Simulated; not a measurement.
# LaBi2F4I, r2SCAN with spin-orbit coupling: a self-consistent calculation at fixed positions

Program: an electronic-structure code (development build), plane waves with its own PAW datasets. The cell is a known structure type with other elements put in, at an estimated volume. It was generated, and needn't be a real material.

## Input

Lengths are in Å, energies in eV and positions fractional. Keys for the starting density, mixing and convergence are left out.

```yaml
crystal:
  lattice:
    - [4.067805, 0.0, 0.0]
    - [0.0, 4.067805, 0.0]
    - [0.0, 0.0, 9.817226]
  atoms:
    - { symbol: La, position: [0.0, 0.0, 0.0] }
    - { symbol: Bi, position: [0.5, 0.5, 0.7344] }
    - { symbol: Bi, position: [0.5, 0.5, 0.2656] }
    - { symbol: F, position: [0.5, 0.0, 0.847] }
    - { symbol: F, position: [0.0, 0.5, 0.847] }
    - { symbol: F, position: [0.5, 0.0, 0.153] }
    - { symbol: F, position: [0.0, 0.5, 0.153] }
    - { symbol: I, position: [0.0, 0.0, 0.5] }
kpoints:
  mp_grid: { grid: [5, 5, 2], shift: [0.5, 0.5, 0.5] }
magnetization:
  noncollinear: true
  spin_orbit: true
scf:
  occupations: { method: fermi_dirac }
hamiltonian:
  pseudopotentials: { kind: paw_fr }
  xc: r2scan
basis:
  ecutwfc: 500
```

## Result

- Free energy: -41763.6002 eV per cell, -5220.4500 eV per atom (its zero depends on the PAW datasets)
- Energy extrapolated to zero smearing: -41763.5246 eV per cell
- Valence electrons: 86
- k-points at the start of the run: 6
- Spin: spinor wavefunctions, with every site's spin moment under 0.01 μB

Electrons near each atom are the smooth valence density's integral over a sphere (radii in Å: La 1.40, Bi 1.40, F 0.96, I 1.40). The spheres may overlap, only waves up to 11 Å⁻¹ are summed, and the values aren't ionic charges.

| Atom | Electrons |
|---|---|
| La 1 | 8.11 |
| Bi 2 | 12.82 |
| Bi 3 | 12.82 |
| F 4 | 6.78 |
| F 5 | 6.78 |
| F 6 | 6.78 |
| F 7 | 6.78 |
| I 8 | 15.08 |

Long-wave Fourier components of the smooth valence density, as its integral over the cell times exp(-iG·r), in electrons:

| h k l | d, Å | Re | Im |
|---|---|---|---|
| 0 0 1 | 9.817 | 6.49 | 0.00 |
| 0 0 2 | 4.909 | -10.1 | 0.00 |
| 0 1 0 | 4.068 | -2.14 | 0.00 |
| 1 0 0 | 4.068 | -2.14 | 0.00 |
| 0 1 1 | 3.758 | -4.73 | 0.00 |
| 0 1 -1 | 3.758 | -4.73 | 0.00 |
| 1 0 1 | 3.758 | -4.73 | 0.00 |
| 1 0 -1 | 3.758 | -4.73 | 0.00 |
| 0 0 3 | 3.272 | -23.2 | 0.00 |
| 0 1 2 | 3.132 | 31.0 | 0.00 |
| 0 1 -2 | 3.132 | 31.0 | 0.00 |
| 1 0 2 | 3.132 | 31.0 | 0.00 |
| 1 0 -2 | 3.132 | 31.0 | 0.00 |
| 1 1 0 | 2.876 | 7.28 | 0.00 |

This state isn't known to be the ground state.
